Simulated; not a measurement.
# Pd5Os2Cr, r2SCAN with spin-orbit coupling: a self-consistent calculation at fixed positions

Program: an electronic-structure code (development build), plane waves with its own PAW datasets. The cell is a known structure type with other elements put in, then strained and with its atoms displaced. It was generated, and needn't be a real material.

## Input

Lengths are in Å, energies in eV and positions fractional. Keys for the starting density, mixing and convergence are left out.

```yaml
crystal:
  lattice:
    - [-0.001057, 3.468748, 0.006345]
    - [3.485363, -0.001057, -0.002843]
    - [1.749014, 1.718533, -8.396608]
  atoms:
    - { symbol: Pd, position: [0.031243, 0.002508, 0.003915] }
    - { symbol: Os, position: [0.171323, 0.174391, 0.635831] }
    - { symbol: Os, position: [0.818417, 0.827413, 0.358182] }
    - { symbol: Pd, position: [0.599957, 0.097864, 0.825438] }
    - { symbol: Pd, position: [0.092843, 0.570605, 0.823756] }
    - { symbol: Pd, position: [0.395505, 0.921057, 0.172584] }
    - { symbol: Pd, position: [0.89663, 0.401253, 0.164786] }
    - { symbol: Cr, position: [0.486134, 0.53566, 0.000128] }
kpoints:
  mp_grid: { grid: [5, 5, 2], shift: [0.0, 0.5, 0.5] }
magnetization:
  noncollinear: true
  spin_orbit: true
scf:
  occupations: { method: fermi_dirac, width: 0.0196 }
hamiltonian:
  pseudopotentials: { kind: paw_fr }
  xc: r2scan
basis:
  ecutwfc: 500
```

## Result

- Free energy: -60993.7542 eV per cell, -7624.2193 eV per atom (its zero depends on the PAW datasets)
- Energy extrapolated to zero smearing: -60993.7480 eV per cell
- Valence electrons: 136
- k-points at the start of the run: 25
- Spin: spinor wavefunctions, with every site's spin moment under 0.01 μB

Electrons near each atom are the smooth valence density's integral over a sphere (radii in Å: Pd 1.40, Os 1.40, Cr 1.40). The spheres may overlap, only waves up to 11 Å⁻¹ are summed, and the values aren't ionic charges.

| Atom | Electrons |
|---|---|
| Pd 1 | 19.86 |
| Os 2 | 15.08 |
| Os 3 | 15.09 |
| Pd 4 | 18.98 |
| Pd 5 | 18.94 |
| Pd 6 | 19.22 |
| Pd 7 | 19.18 |
| Cr 8 | 15.93 |

Long-wave Fourier components of the smooth valence density, as its integral over the cell times exp(-iG·r), in electrons:

| h k l | d, Å | Re | Im |
|---|---|---|---|
| 0 0 1 | 8.398 | 42.9 | -0.10 |
| 0 0 2 | 4.199 | -10.3 | -2.17 |
| 0 1 1 | 3.414 | 10.8 | -2.00 |
| 0 1 0 | 3.412 | 12.0 | -1.19 |
| 1 0 0 | 3.400 | 11.8 | -2.68 |
| 1 0 1 | 3.395 | 10.2 | -2.17 |
| 0 1 2 | 2.961 | -15.0 | 1.02 |
| 0 1 -1 | 2.957 | -16.0 | 2.77 |
| 1 0 -1 | 2.954 | -14.3 | -3.00 |
| 1 0 2 | 2.944 | -14.9 | -4.70 |
| 0 0 3 | 2.799 | -8.73 | -2.77 |
| 1 -1 0 | 2.459 | -6.87 | 0.97 |
| 1 1 1 | 2.458 | -6.52 | -5.04 |
| 0 1 3 | 2.421 | 12.7 | 5.57 |

A later search on this cell and these settings reached a lower state, so the state above isn't the ground state.
